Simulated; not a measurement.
# Cs2FeO6Na, PBE: a self-consistent calculation at fixed positions

Program: an electronic-structure code (development build), plane waves with its own PAW datasets. The cell is a known structure type with other elements put in, then strained and with its atoms displaced. It was generated, and needn't be a real material.

## Input

Lengths are in Å, energies in eV and positions fractional. Keys for the starting density, mixing and convergence are left out.

```yaml
crystal:
  lattice:
    - [0.110429, 4.365951, 4.426817]
    - [4.407016, 0.067436, 4.469809]
    - [4.433696, 4.435624, 0.040756]
  atoms:
    - { symbol: Cs, position: [0.251992, 0.236683, 0.240679] }
    - { symbol: Cs, position: [0.72553, 0.741652, 0.773721] }
    - { symbol: Fe, position: [0.999903, 0.996188, 0.000411] }
    - { symbol: O, position: [0.755113, 0.229134, 0.221462] }
    - { symbol: O, position: [0.229284, 0.77441, 0.22548] }
    - { symbol: O, position: [0.213022, 0.784288, 0.815541] }
    - { symbol: O, position: [0.763884, 0.21618, 0.795669] }
    - { symbol: O, position: [0.241104, 0.235481, 0.754964] }
    - { symbol: O, position: [0.796266, 0.810355, 0.214711] }
    - { symbol: Na, position: [0.496269, 0.505735, 0.491065] }
kpoints:
  mp_grid: { grid: [4, 4, 4], shift: [0.5, 0.0, 0.0] }
magnetization:
  spin_polarized: false
scf:
  occupations: { method: fermi_dirac }
  lower_state_search: "off"
hamiltonian:
  pseudopotentials: { kind: paw }
  xc: pbe
basis:
  ecutwfc: 420
```

## Result

- Free energy: -20704.7210 eV per cell, -2070.4721 eV per atom (its zero depends on the PAW datasets)
- Energy extrapolated to zero smearing: -20704.4140 eV per cell
- Valence electrons: 79
- k-points at the start of the run: 32
- Spin: not polarised

Electrons near each atom are the smooth valence density's integral over a sphere (radii in Å: Cs 1.40, Fe 1.40, O 0.95, Na 1.40). The spheres may overlap, only waves up to 11 Å⁻¹ are summed, and the values aren't ionic charges.

| Atom | Electrons |
|---|---|
| Cs 1 | 6.70 |
| Cs 2 | 6.70 |
| Fe 3 | 17.15 |
| O 4 | 5.40 |
| O 5 | 5.41 |
| O 6 | 5.50 |
| O 7 | 5.42 |
| O 8 | 5.37 |
| O 9 | 5.51 |
| Na 10 | 8.32 |

Long-wave Fourier components of the smooth valence density, as its integral over the cell times exp(-iG·r), in electrons:

| h k l | d, Å | Re | Im |
|---|---|---|---|
| 1 1 1 | 5.149 | 13.7 | -0.95 |
| 0 0 1 | 5.087 | 14.1 | -0.91 |
| 0 1 0 | 5.043 | 12.5 | 0.13 |
| 1 0 0 | 4.978 | 9.39 | -0.33 |
| 1 1 0 | 4.427 | 22.0 | 2.46 |
| 1 0 1 | 4.365 | 21.1 | 0.37 |
| 0 1 1 | 4.363 | 22.1 | 0.79 |
| 1 2 1 | 3.138 | 18.3 | 5.01 |
| 1 1 2 | 3.136 | 17.8 | 2.57 |
| 0 1 -1 | 3.110 | 16.8 | 2.30 |
| 2 1 1 | 3.107 | 16.7 | 4.38 |
| 1 0 -1 | 3.078 | 16.7 | 1.38 |
| 1 -1 0 | 3.039 | 15.9 | -0.76 |
| 2 2 1 | 2.684 | 2.79 | 2.41 |

This state isn't known to be the ground state.
